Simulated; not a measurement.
# GaKO2, r2SCAN: a self-consistent calculation at fixed positions

Program: an electronic-structure code (development build), plane waves with its own PAW datasets. The cell is a known structure type with other elements put in, at an estimated volume, with no exact symmetry. It was generated, and needn't be a real material.

## Input

Lengths are in Å, energies in eV and positions fractional. Keys for the starting density, mixing and convergence are left out.

```yaml
crystal:
  lattice:
    - [3.27905041, -0.03814234, -0.04049481]
    - [-1.67255756, 2.84992908, 0.01828103]
    - [-1.72433785, 0.95855187, 5.99267489]
  atoms:
    - { symbol: Ga, position: [0.49889, 0.492222, 0.501668] }
    - { symbol: K, position: [0.988931, 0.986189, 0.991988] }
    - { symbol: O, position: [0.22276, 0.765539, 0.66849] }
    - { symbol: O, position: [0.77603, 0.235636, 0.332399] }
kpoints:
  mp_grid: { grid: [6, 6, 3], shift: [0.5, 0.5, 0.0] }
magnetization:
  spin_polarized: false
scf:
  occupations: { method: fermi_dirac, width: 0.0143 }
  lower_state_search: "off"
hamiltonian:
  pseudopotentials: { kind: paw }
  xc: r2scan
basis:
  ecutwfc: 500
```

## Result

- Free energy: -6471.8127 eV per cell, -1617.9532 eV per atom (its zero depends on the PAW datasets)
- Energy extrapolated to zero smearing: -6471.8127 eV per cell
- Valence electrons: 34
- k-points at the start of the run: 54
- Spin: not polarised

Electrons near each atom are the smooth valence density's integral over a sphere (radii in Å: Ga 1.40, K 1.40, O 0.95). The spheres may overlap, only waves up to 11 Å⁻¹ are summed, and the values aren't ionic charges.

| Atom | Electrons |
|---|---|
| Ga 1 | 12.04 |
| K 2 | 7.91 |
| O 3 | 5.66 |
| O 4 | 5.65 |

Long-wave Fourier components of the smooth valence density, as the integral over the cell of the density times exp(-iG·r), in electrons:

| h k l | d, Å | Re | Im |
|---|---|---|---|
| 0 0 1 | 5.972 | -9.67 | 0.50 |
| 0 0 2 | 2.986 | 9.18 | 0.34 |
| 1 -1 -1 | 2.839 | -1.69 | -0.03 |
| 0 1 0 | 2.796 | -3.09 | -0.01 |
| 1 0 0 | 2.765 | -2.48 | 0.27 |
| 1 -1 0 | 2.713 | 4.87 | -0.50 |
| 0 1 1 | 2.697 | 5.27 | 1.00 |
| 1 0 -1 | 2.697 | 5.08 | 0.18 |
| 1 -1 -2 | 2.437 | 17.6 | -0.57 |
| 0 1 -1 | 2.395 | 18.0 | 0.61 |
| 1 0 1 | 2.356 | 17.4 | 0.44 |
| 1 0 -2 | 2.234 | 1.23 | -0.27 |
| 0 1 2 | 2.219 | 1.44 | 0.39 |
| 1 -1 1 | 2.216 | 0.78 | 0.53 |

This state isn't known to be the ground state.
